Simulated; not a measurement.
# LiCs2F6Ga, PBE: a self-consistent calculation at fixed positions

Program: an electronic-structure code (development build), plane waves with its own PAW datasets. The cell is a slab in vacuum. It was generated, and needn't be a real material.

## Input

Lengths are in Å, energies in eV and positions fractional. Keys for the starting density, mixing and convergence are left out.

```yaml
crystal:
  lattice:
    - [6.231282, 0.0, 0.0]
    - [3.18136, -7.348979, 0.0]
    - [0.0, 0.0, 12.371851]
  atoms:
    - { symbol: Li, position: [0.007936, 0.863154, 0.086946] }
    - { symbol: Cs, position: [0.540004, 0.940769, 0.244129] }
    - { symbol: Cs, position: [0.852153, 0.324029, 0.216477] }
    - { symbol: F, position: [0.179131, 0.055139, 0.051318] }
    - { symbol: F, position: [0.759812, 0.085934, 0.063303] }
    - { symbol: F, position: [0.310621, 0.38259, 0.229646] }
    - { symbol: F, position: [0.383708, 0.657808, 0.103281] }
    - { symbol: F, position: [0.966856, 0.678463, 0.111371] }
    - { symbol: F, position: [0.04823, 0.91377, 0.263852] }
    - { symbol: Ga, position: [0.164339, 0.661092, 0.247605] }
kpoints:
  mp_grid: { grid: [3, 3, 1], shift: [0.5, 0.0, 0.0] }
magnetization:
  spin_polarized: false
scf:
  occupations: { method: fermi_dirac, width: 0.1043 }
  lower_state_search: "off"
hamiltonian:
  pseudopotentials: { kind: paw }
  xc: pbe
basis:
  ecutwfc: 420
```

## Result

- Free energy: -20183.2159 eV per cell, -2018.3216 eV per atom (its zero depends on the PAW datasets)
- Energy extrapolated to zero smearing: -20183.0829 eV per cell
- Valence electrons: 76
- k-points at the start of the run: 5
- Spin: not polarised

Electrons near each atom are the smooth valence density's integral over a sphere (radii in Å: Li 1.40, Cs 1.40, F 0.96, Ga 1.40). The spheres may overlap, only waves up to 11 Å⁻¹ are summed, and the values aren't ionic charges.

| Atom | Electrons |
|---|---|
| Li 1 | 4.32 |
| Cs 2 | 6.68 |
| Cs 3 | 6.67 |
| F 4 | 6.52 |
| F 5 | 6.59 |
| F 6 | 6.61 |
| F 7 | 6.59 |
| F 8 | 6.69 |
| F 9 | 6.67 |
| Ga 10 | 12.04 |

Long-wave Fourier components of the smooth valence density, as its integral over the cell times exp(-iG·r), in electrons:

| h k l | d, Å | Re | Im |
|---|---|---|---|
| 0 0 1 | 12.372 | 29.3 | -57.5 |
| 0 1 0 | 7.349 | 5.34 | 12.9 |
| 0 1 1 | 6.318 | 17.4 | 4.46 |
| 0 1 -1 | 6.318 | -5.48 | 2.39 |
| 0 0 2 | 6.186 | -22.9 | -28.3 |
| 1 1 0 | 5.755 | 14.3 | 15.6 |
| 1 0 0 | 5.718 | 14.4 | -13.8 |
| 1 1 1 | 5.218 | 21.8 | -7.06 |
| 1 1 -1 | 5.218 | -7.77 | 12.0 |
| 1 0 1 | 5.191 | -6.77 | -12.4 |
| 1 0 -1 | 5.191 | 18.2 | 8.76 |
| 0 1 2 | 4.732 | 15.6 | -6.23 |
| 0 1 -2 | 4.732 | 4.43 | -6.77 |
| 1 1 2 | 4.214 | 3.30 | -17.3 |

This state isn't known to be the ground state.
